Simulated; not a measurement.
# Hf2Ni, PBE: a self-consistent calculation at fixed positions

Program: an electronic-structure code (development build), plane waves with its own PAW datasets. The cell is a crystal's, with a point defect. It was generated, and needn't be a real material.

## Input

Lengths are in Å, energies in eV and positions fractional. Keys for the starting density, mixing and convergence are left out.

```yaml
crystal:
  lattice:
    - [-0.061512, 3.063763, -0.013693]
    - [3.159723, -0.061512, 0.02488]
    - [1.505409, 1.525174, -5.386056]
  atoms:
    - { symbol: Hf, position: [0.291271, 0.348643, 0.348407] }
    - { symbol: Hf, position: [0.616209, 0.731363, 0.678231] }
    - { symbol: Ni, position: [0.978843, 0.960071, 0.971456] }
kpoints:
  mp_grid: { grid: [6, 6, 4], shift: [0.0, 0.0, 0.5] }
magnetization:
  spin_polarized: false
scf:
  occupations: { method: fermi_dirac }
  lower_state_search: "off"
hamiltonian:
  pseudopotentials: { kind: paw }
  xc: pbe
basis:
  ecutwfc: 420
```

## Result

- Free energy: -37282.3893 eV per cell, -12427.4631 eV per atom (its zero depends on the PAW datasets)
- Energy extrapolated to zero smearing: -37282.3507 eV per cell
- Valence electrons: 70
- k-points at the start of the run: 72
- Spin: not polarised

Electrons near each atom are the smooth valence density's integral over a sphere (radii in Å: Hf 1.40, Ni 1.38). The spheres may overlap, only waves up to 11 Å⁻¹ are summed, and the values aren't ionic charges.

| Atom | Electrons |
|---|---|
| Hf 1 | 24.20 |
| Hf 2 | 24.39 |
| Ni 3 | 17.70 |

Long-wave Fourier components of the smooth valence density, as its integral over the cell times exp(-iG·r), in electrons:

| h k l | d, Å | Re | Im |
|---|---|---|---|
| 0 0 1 | 5.391 | -6.87 | 4.87 |
| 0 1 0 | 3.043 | 1.07 | 6.60 |
| 0 1 1 | 3.018 | -8.00 | 12.9 |
| 1 0 1 | 2.952 | -2.84 | 0.83 |
| 1 0 0 | 2.939 | -3.79 | -3.32 |
| 0 0 2 | 2.696 | -3.14 | 7.12 |
| 0 1 -1 | 2.391 | 40.2 | -3.94 |
| 0 1 2 | 2.354 | 35.7 | -4.81 |
| 1 0 2 | 2.341 | 38.7 | 9.09 |
| 1 0 -1 | 2.321 | 38.1 | 9.81 |
| 1 -1 0 | 2.243 | 34.4 | 12.5 |
| 1 1 1 | 2.156 | 35.5 | 4.77 |
| 1 -1 1 | 2.084 | -4.11 | -6.68 |
| 1 -1 -1 | 2.058 | 3.24 | -8.18 |

This state isn't known to be the ground state.
